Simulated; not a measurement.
# MnSiIr3Ba2O6, PBE: a self-consistent calculation at fixed positions

Program: an electronic-structure code (development build), plane waves with its own PAW datasets. The cell is a stack of two films. It was generated, and needn't be a real material.

## Input

Lengths are in Å, energies in eV and positions fractional. Keys for the starting density, mixing and convergence are left out.

```yaml
crystal:
  lattice:
    - [4.052142, 0.037665, 0.028096]
    - [-0.037665, -4.07253, 0.024628]
    - [0.07962, -0.069793, 11.38115]
  atoms:
    - { symbol: Mn, position: [0.059893, 0.224333, 0.061173] }
    - { symbol: Si, position: [0.56136, 0.156669, 0.18101] }
    - { symbol: Ir, position: [0.562736, 0.699134, 0.044293] }
    - { symbol: Ir, position: [0.593814, 0.052614, 0.529484] }
    - { symbol: Ir, position: [0.565714, 0.017183, 0.875786] }
    - { symbol: Ba, position: [0.140428, 0.561545, 0.343426] }
    - { symbol: Ba, position: [0.092011, 0.540155, 0.688213] }
    - { symbol: O, position: [0.578942, 0.045739, 0.334483] }
    - { symbol: O, position: [0.579275, 0.973972, 0.691546] }
    - { symbol: O, position: [0.572932, 0.512639, 0.505578] }
    - { symbol: O, position: [0.613958, 0.510634, 0.878098] }
    - { symbol: O, position: [0.110438, 0.002797, 0.532435] }
    - { symbol: O, position: [0.117006, 0.01321, 0.886959] }
kpoints:
  mp_grid: { grid: [5, 5, 2], shift: [0.0, 0.5, 0.0] }
magnetization:
  spin_polarized: false
scf:
  occupations: { method: fermi_dirac }
  lower_state_search: "off"
hamiltonian:
  pseudopotentials: { kind: paw }
  xc: pbe
basis:
  ecutwfc: 420
```

## Result

- Free energy: -55640.6780 eV per cell, -4280.0522 eV per atom (its zero depends on the PAW datasets)
- Energy extrapolated to zero smearing: -55640.4974 eV per cell
- Valence electrons: 126
- k-points at the start of the run: 26
- Spin: not polarised

Electrons near each atom are the smooth valence density's integral over a sphere (radii in Å: Mn 1.40, Si 1.40, Ir 1.40, Ba 1.40, O 0.95). The spheres may overlap, only waves up to 11 Å⁻¹ are summed, and the values aren't ionic charges.

| Atom | Electrons |
|---|---|
| Mn 1 | 14.35 |
| Si 2 | 3.94 |
| Ir 3 | 16.17 |
| Ir 4 | 16.53 |
| Ir 5 | 16.60 |
| Ba 6 | 7.44 |
| Ba 7 | 7.44 |
| O 8 | 5.70 |
| O 9 | 5.77 |
| O 10 | 5.73 |
| O 11 | 5.71 |
| O 12 | 5.72 |
| O 13 | 5.74 |

Long-wave Fourier components of the smooth valence density, as its integral over the cell times exp(-iG·r), in electrons:

| h k l | d, Å | Re | Im |
|---|---|---|---|
| 0 0 1 | 11.380 | 9.72 | 11.7 |
| 0 0 2 | 5.690 | 30.6 | 1.04 |
| 0 1 0 | 4.072 | 22.9 | -3.91 |
| 1 0 0 | 4.051 | -25.5 | 9.63 |
| 0 1 1 | 3.849 | -6.09 | 11.4 |
| 1 0 1 | 3.834 | -2.68 | -8.18 |
| 0 1 -1 | 3.819 | -1.16 | -9.26 |
| 1 0 -1 | 3.800 | 6.72 | 7.10 |
| 0 0 3 | 3.793 | -3.55 | 1.46 |
| 0 1 2 | 3.331 | 4.25 | 2.92 |
| 1 0 2 | 3.322 | -10.2 | -4.60 |
| 0 1 -2 | 3.292 | 8.24 | -7.97 |
| 1 0 -2 | 3.278 | -5.05 | 14.3 |
| 1 -1 0 | 2.899 | -6.90 | 17.3 |

This state isn't known to be the ground state.
